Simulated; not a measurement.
# Ce2Cr2Ge6, r2SCAN: a self-consistent calculation at fixed positions

Program: an electronic-structure code (development build), plane waves with its own PAW datasets. The cell is a known structure type with other elements put in, at an estimated volume. It was generated, and needn't be a real material.

## Input

Lengths are in Å, energies in eV and positions fractional. Keys for the starting density, mixing and convergence are left out.

```yaml
crystal:
  lattice:
    - [3.12538092, 5.4133146, 0.0]
    - [-3.12538092, 5.4133146, 0.0]
    - [0.0, 0.0, 5.81283323]
  atoms:
    - { symbol: Ce, position: [0.3333, 0.3334, 0.75] }
    - { symbol: Ce, position: [0.6666, 0.6667, 0.25] }
    - { symbol: Cr, position: [0.0, 0.0, 0.0] }
    - { symbol: Cr, position: [0.0, 0.0, 0.5] }
    - { symbol: Ge, position: [0.19335, 0.19335, 0.25] }
    - { symbol: Ge, position: [0.80665, 0.3867, 0.75] }
    - { symbol: Ge, position: [0.6133, 0.19335, 0.25] }
    - { symbol: Ge, position: [0.80665, 0.80665, 0.75] }
    - { symbol: Ge, position: [0.19335, 0.6133, 0.25] }
    - { symbol: Ge, position: [0.3867, 0.80665, 0.75] }
kpoints:
  mp_grid: { grid: [4, 4, 3], shift: [0.0, 0.0, 0.0] }
magnetization:
  spin_polarized: false
scf:
  occupations: { method: fermi_dirac }
  lower_state_search: standard
hamiltonian:
  pseudopotentials: { kind: paw }
  xc: r2scan
basis:
  ecutwfc: 500
```

## Result

- Free energy: -45765.2991 eV per cell, -4576.5299 eV per atom (its zero depends on the PAW datasets)
- Energy extrapolated to zero smearing: -45765.0432 eV per cell
- Valence electrons: 136
- k-points at the start of the run: 14
- Spin: not polarised

Electrons near each atom are the smooth valence density's integral over a sphere (radii in Å: Ce 1.40, Cr 1.40, Ge 1.40). The spheres may overlap, only waves up to 11 Å⁻¹ are summed, and the values aren't ionic charges.

| Atom | Electrons |
|---|---|
| Ce 1 | 9.31 |
| Ce 2 | 9.31 |
| Cr 3 | 13.46 |
| Cr 4 | 13.46 |
| Ge 5 | 13.08 |
| Ge 6 | 13.08 |
| Ge 7 | 13.08 |
| Ge 8 | 13.08 |
| Ge 9 | 13.08 |
| Ge 10 | 13.08 |

Long-wave Fourier components of the smooth valence density, as its integral over the cell times exp(-iG·r), in electrons:

| h k l | d, Å | Re | Im |
|---|---|---|---|
| 0 1 0 | 5.413 | 14.4 | 0.00 |
| 1 0 0 | 5.413 | 14.4 | 0.00 |
| 1 1 0 | 5.413 | 14.4 | 0.00 |
| 0 1 1 | 3.962 | -15.6 | 0.00 |
| 0 1 -1 | 3.962 | 15.6 | 0.00 |
| 1 0 1 | 3.962 | -15.6 | 0.00 |
| 1 0 -1 | 3.962 | 15.6 | 0.00 |
| 1 1 1 | 3.962 | 15.6 | 0.00 |
| 1 1 -1 | 3.962 | -15.6 | 0.00 |
| 1 -1 0 | 3.125 | 13.9 | 0.01 |
| 1 2 0 | 3.125 | 13.9 | 0.00 |
| 2 1 0 | 3.125 | 13.9 | 0.00 |
| 0 0 2 | 2.906 | -47.0 | 0.00 |
| 0 2 0 | 2.707 | -11.1 | 0.00 |

This state isn't known to be the ground state.
